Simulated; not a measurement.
# Sr2Cu6P5, revPBE: a self-consistent calculation at fixed positions

Program: an electronic-structure code (development build), plane waves with its own PAW datasets. The cell is strained, with displaced atoms. It was generated, and needn't be a real material.

## Input

Lengths are in Å, energies in eV and positions fractional. Keys for the starting density, mixing and convergence are left out.

```yaml
crystal:
  lattice:
    - [-0.040953, 4.193949, 0.065594]
    - [4.209085, -0.040953, 0.021566]
    - [2.019493, 1.880092, -12.636147]
  atoms:
    - { symbol: Sr, position: [0.353741, 0.378853, 0.290729] }
    - { symbol: Sr, position: [0.66089, 0.649908, 0.706098] }
    - { symbol: Cu, position: [0.055998, 0.542698, 0.899013] }
    - { symbol: Cu, position: [0.557371, 0.06035, 0.882271] }
    - { symbol: Cu, position: [0.954971, 0.468258, 0.102969] }
    - { symbol: Cu, position: [0.461773, 0.966963, 0.105556] }
    - { symbol: Cu, position: [0.746797, 0.260302, 0.509478] }
    - { symbol: Cu, position: [0.257468, 0.736274, 0.499316] }
    - { symbol: P, position: [0.500086, 0.466186, 0.993969] }
    - { symbol: P, position: [0.086967, 0.09705, 0.796485] }
    - { symbol: P, position: [0.904234, 0.884549, 0.203552] }
    - { symbol: P, position: [0.22341, 0.177683, 0.607209] }
    - { symbol: P, position: [0.805983, 0.786674, 0.401454] }
kpoints:
  mp_grid: { grid: [4, 4, 2], shift: [0.0, 0.5, 0.0] }
magnetization:
  spin_polarized: false
scf:
  occupations: { method: fermi_dirac }
  lower_state_search: "off"
hamiltonian:
  pseudopotentials: { kind: paw }
  xc: revpbe
basis:
  ecutwfc: 420
```

## Result

- Free energy: -50666.7197 eV per cell, -3897.4400 eV per atom (its zero depends on the PAW datasets)
- Energy extrapolated to zero smearing: -50666.6588 eV per cell
- Valence electrons: 159
- k-points at the start of the run: 16
- Spin: not polarised

Electrons near each atom are the smooth valence density's integral over a sphere (radii in Å: Sr 1.40, Cu 1.40, P 1.39). The spheres may overlap, only waves up to 11 Å⁻¹ are summed, and the values aren't ionic charges.

| Atom | Electrons |
|---|---|
| Sr 1 | 8.10 |
| Sr 2 | 8.11 |
| Cu 3 | 18.66 |
| Cu 4 | 18.66 |
| Cu 5 | 18.60 |
| Cu 6 | 18.57 |
| Cu 7 | 18.58 |
| Cu 8 | 18.58 |
| P 9 | 4.67 |
| P 10 | 4.71 |
| P 11 | 4.63 |
| P 12 | 4.62 |
| P 13 | 4.57 |

Long-wave Fourier components of the smooth valence density, as its integral over the cell times exp(-iG·r), in electrons:

| h k l | d, Å | Re | Im |
|---|---|---|---|
| 0 0 1 | 12.675 | 16.1 | 2.27 |
| 0 0 2 | 6.337 | 37.0 | -1.73 |
| 0 0 3 | 4.225 | -50.8 | 1.44 |
| 0 1 0 | 4.159 | -7.71 | -0.98 |
| 1 0 0 | 4.157 | -4.95 | 1.17 |
| 0 1 1 | 4.144 | 0.22 | -0.01 |
| 1 0 1 | 4.115 | -3.46 | -0.58 |
| 1 0 -1 | 3.803 | 6.08 | 0.92 |
| 0 1 -1 | 3.783 | -0.24 | -3.79 |
| 0 1 2 | 3.751 | -3.47 | -1.08 |
| 1 0 2 | 3.709 | 6.14 | -1.03 |
| 1 0 -2 | 3.281 | -1.16 | -0.85 |
| 0 1 -2 | 3.255 | -5.94 | 0.59 |
| 0 1 3 | 3.221 | 0.14 | -1.56 |

This state isn't known to be the ground state.
